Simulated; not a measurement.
# Ba2O6MnW, PBE +U: a self-consistent calculation at fixed positions

Program: an electronic-structure code (development build), plane waves with its own PAW datasets. The cell matches entry 1528638 of the Crystallography Open Database, at 1.035 times its volume per atom.

## Input

Lengths are in Å, energies in eV and positions fractional. Keys for the starting density, mixing and convergence are left out.

```yaml
crystal:
  lattice:
    - [0.0, 4.143784, 4.143784]
    - [4.143784, 0.0, 4.143784]
    - [4.143784, 4.143784, 0.0]
  atoms:
    - { symbol: Ba, position: [0.25, 0.25, 0.25] }
    - { symbol: Ba, position: [0.75, 0.75, 0.75] }
    - { symbol: O, position: [0.75, 0.25, 0.25] }
    - { symbol: O, position: [0.25, 0.75, 0.25] }
    - { symbol: O, position: [0.25, 0.75, 0.75] }
    - { symbol: O, position: [0.75, 0.25, 0.75] }
    - { symbol: O, position: [0.25, 0.25, 0.75] }
    - { symbol: O, position: [0.75, 0.75, 0.25] }
    - { symbol: Mn, position: [0.0, 0.0, 0.0] }
    - { symbol: W, position: [0.5, 0.5, 0.5] }
kpoints:
  mp_grid: { grid: [4, 4, 4], shift: [0.0, 0.0, 0.0] }
magnetization:
  spin_polarized: true
scf:
  occupations: { method: fermi_dirac, width: 0.0102 }
hamiltonian:
  pseudopotentials: { kind: paw }
  xc: pbe
  hubbard:
    projectors: all-electron-ortho-atomic
    sites:
      - { species: Mn, l: d, u_eff: 3.63 }
      - { species: W, l: d, u_eff: 2.09 }
    double_counting: amf
basis:
  ecutwfc: 420
```

## Result

- Free energy: -29597.5040 eV per cell, -2959.7504 eV per atom (its zero depends on the PAW datasets)
- Energy extrapolated to zero smearing: -29597.5040 eV per cell
- Valence electrons: 85
- k-points at the start of the run: 36 (the crystal's symmetry wasn't imposed)
- Spin: collinear
- Total spin moment of the cell: about 1.0 μB

Electrons near each atom are the smooth valence density's integral over a sphere (radii in Å: Ba 1.40, O 0.95, Mn 1.40, W 1.40). The spheres may overlap, only waves up to 11 Å⁻¹ are summed, and the values aren't ionic charges. The spin moments are the program's own, from other spheres that don't overlap.

| Atom | Electrons | Spin moment, μB |
|---|---|---|
| Ba 1 | 7.37 | 0.00 |
| Ba 2 | 7.37 | 0.00 |
| O 3 | 5.65 | 0.01 |
| O 4 | 5.65 | 0.01 |
| O 5 | 5.65 | 0.01 |
| O 6 | 5.65 | 0.01 |
| O 7 | 5.65 | 0.01 |
| O 8 | 5.65 | 0.01 |
| Mn 9 | 14.62 | 0.78 |
| W 10 | 12.45 | 0.02 |

Long-wave Fourier components of the smooth valence density, as the integral over the cell of the density times exp(-iG·r), in electrons:

| h k l | d, Å | Re | Im |
|---|---|---|---|
| 0 0 1 | 4.785 | 2.32 | 0.00 |
| 0 1 0 | 4.785 | 2.32 | 0.00 |
| 1 0 0 | 4.785 | 2.32 | 0.00 |
| 1 1 1 | 4.785 | 2.34 | 0.00 |
| 0 1 1 | 4.144 | 21.0 | 0.00 |
| 1 0 1 | 4.144 | 21.0 | 0.00 |
| 1 1 0 | 4.144 | 21.0 | 0.00 |
| 0 1 -1 | 2.930 | 14.7 | 0.00 |
| 1 0 -1 | 2.930 | 14.7 | 0.00 |
| 1 1 2 | 2.930 | 14.8 | 0.00 |
| 1 -1 0 | 2.930 | 14.7 | 0.00 |
| 1 2 1 | 2.930 | 14.8 | 0.00 |
| 2 1 1 | 2.930 | 14.8 | 0.00 |
| 0 1 2 | 2.499 | 3.51 | 0.00 |

This state isn't known to be the ground state.
